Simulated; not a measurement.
# I6Li7Sb, r2SCAN: a self-consistent calculation at fixed positions

Program: an electronic-structure code (development build), plane waves with its own PAW datasets. The cell is a known structure type with other elements put in, at an estimated volume. It was generated, and needn't be a real material.

## Input

Lengths are in Å, energies in eV and positions fractional. Keys for the starting density, mixing and convergence are left out.

```yaml
crystal:
  lattice:
    - [7.136038, 0.0, 0.0]
    - [-3.568019, 6.179997, 0.0]
    - [0.0, -4.119994, 6.653069]
  atoms:
    - { symbol: I, position: [0.402, 0.194, 0.246] }
    - { symbol: I, position: [0.052, 0.454, 0.246] }
    - { symbol: I, position: [0.792, 0.844, 0.246] }
    - { symbol: Li, position: [0.44, 0.58, 0.33] }
    - { symbol: Li, position: [0.75, 0.19, 0.33] }
    - { symbol: Li, position: [0.14, 0.89, 0.33] }
    - { symbol: I, position: [0.888, 0.516, 0.754] }
    - { symbol: I, position: [0.238, 0.126, 0.754] }
    - { symbol: I, position: [0.628, 0.866, 0.754] }
    - { symbol: Li, position: [0.53, 0.45, 0.67] }
    - { symbol: Li, position: [0.22, 0.75, 0.67] }
    - { symbol: Li, position: [0.92, 0.14, 0.67] }
    - { symbol: Li, position: [0.67, 0.34, 0.01] }
    - { symbol: Sb, position: [0.0, 0.0, 0.0] }
kpoints:
  mp_grid: { grid: [3, 4, 3], shift: [0.0, 0.0, 0.5] }
magnetization:
  spin_polarized: false
scf:
  occupations: { method: fermi_dirac }
  lower_state_search: "off"
hamiltonian:
  pseudopotentials: { kind: paw }
  xc: r2scan
basis:
  ecutwfc: 500
```

## Result

- Free energy: -53104.1116 eV per cell, -3793.1508 eV per atom (its zero depends on the PAW datasets)
- Energy extrapolated to zero smearing: -53104.0186 eV per cell
- Valence electrons: 138
- k-points at the start of the run: 19
- Spin: not polarised

Electrons near each atom are the smooth valence density's integral over a sphere (radii in Å: I 1.40, Li 1.40, Sb 1.40). The spheres may overlap, only waves up to 11 Å⁻¹ are summed, and the values aren't ionic charges.

| Atom | Electrons |
|---|---|
| I 1 | 15.33 |
| I 2 | 15.34 |
| I 3 | 15.33 |
| Li 4 | 3.16 |
| Li 5 | 3.16 |
| Li 6 | 3.16 |
| I 7 | 15.33 |
| I 8 | 15.33 |
| I 9 | 15.32 |
| Li 10 | 3.16 |
| Li 11 | 3.16 |
| Li 12 | 3.16 |
| Li 13 | 2.67 |
| Sb 14 | 13.67 |

Long-wave Fourier components of the smooth valence density, as its integral over the cell times exp(-iG·r), in electrons:

| h k l | d, Å | Re | Im |
|---|---|---|---|
| 0 0 1 | 6.653 | 10.4 | -0.15 |
| 0 1 -1 | 5.904 | 18.9 | -7.44 |
| 1 0 0 | 5.904 | 18.9 | 7.44 |
| 1 -1 0 | 5.904 | 18.9 | -7.44 |
| 1 0 -1 | 5.254 | 15.5 | 5.36 |
| 1 -1 1 | 5.254 | 15.5 | -5.35 |
| 0 1 0 | 5.254 | 15.5 | -5.36 |
| 0 1 -2 | 3.882 | 7.00 | -0.05 |
| 1 0 1 | 3.882 | 7.00 | 0.05 |
| 1 -1 -1 | 3.882 | 6.99 | -0.05 |
| 1 1 -1 | 3.568 | -26.6 | 0.01 |
| 1 -2 1 | 3.568 | -26.6 | 0.01 |
| 2 -1 0 | 3.568 | -26.6 | -0.01 |
| 1 0 -2 | 3.353 | 3.40 | -2.12 |

This state isn't known to be the ground state.
